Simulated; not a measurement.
# LaBAl2Ru2, r2SCAN: a self-consistent calculation at fixed positions

Program: an electronic-structure code (development build), plane waves with its own PAW datasets. The cell is a slab in vacuum. It was generated, and needn't be a real material.

## Input

Lengths are in Å, energies in eV and positions fractional. Keys for the starting density, mixing and convergence are left out.

```yaml
crystal:
  lattice:
    - [6.991329, 0.0, 0.0]
    - [-0.090284, 4.226467, 0.0]
    - [0.0, 0.0, 19.60153581]
  atoms:
    - { symbol: La, position: [0.642933, 0.006743, 0.47869488] }
    - { symbol: B, position: [0.318458, 0.002701, 0.56636051] }
    - { symbol: Al, position: [0.30494, 0.49861, 0.43363949] }
    - { symbol: Al, position: [0.979544, 0.506973, 0.51958372] }
    - { symbol: Ru, position: [0.136658, 0.002791, 0.47434243] }
    - { symbol: Ru, position: [0.315916, 0.491588, 0.56398003] }
kpoints:
  mp_grid: { grid: [3, 4, 1], shift: [0.5, 0.5, 0.0] }
magnetization:
  spin_polarized: false
scf:
  occupations: { method: fermi_dirac }
  lower_state_search: "off"
hamiltonian:
  pseudopotentials: { kind: paw }
  xc: r2scan
efield:
  axis: 3
  dipole_correction: true
basis:
  ecutwfc: 500
```

## Result

- Free energy: -19279.8178 eV per cell, -3213.3030 eV per atom (its zero depends on the PAW datasets)
- Energy extrapolated to zero smearing: -19279.7398 eV per cell
- Valence electrons: 52
- k-points at the start of the run: 6
- Spin: not polarised

Electrons near each atom are the smooth valence density's integral over a sphere (radii in Å: La 1.40, B 1.15, Al 1.40, Ru 1.40). The spheres may overlap, only waves up to 11 Å⁻¹ are summed, and the values aren't ionic charges.

| Atom | Electrons |
|---|---|
| La 1 | 8.12 |
| B 2 | 2.73 |
| Al 3 | 2.11 |
| Al 4 | 2.16 |
| Ru 5 | 15.19 |
| Ru 6 | 15.22 |

Long-wave Fourier components of the smooth valence density, as its integral over the cell times exp(-iG·r), in electrons:

| h k l | d, Å | Re | Im |
|---|---|---|---|
| 0 0 1 | 19.602 | -48.9 | 2.63 |
| 0 0 2 | 9.801 | 40.5 | -4.37 |
| 1 0 0 | 6.990 | -1.43 | -21.7 |
| 1 0 1 | 6.584 | 5.13 | 17.0 |
| 1 0 -1 | 6.584 | -3.42 | 22.9 |
| 0 0 3 | 6.534 | -29.2 | 4.55 |
| 1 0 2 | 5.691 | -6.85 | -9.84 |
| 1 0 -2 | 5.691 | 8.20 | -20.6 |
| 0 0 4 | 4.900 | 17.5 | -2.95 |
| 1 0 3 | 4.773 | 6.38 | 1.91 |
| 1 0 -3 | 4.773 | -11.6 | 15.8 |
| 0 1 0 | 4.226 | 5.59 | -1.13 |
| 0 1 1 | 4.131 | -6.00 | -5.16 |
| 0 1 -1 | 4.131 | -6.39 | 7.27 |

This state isn't known to be the ground state.
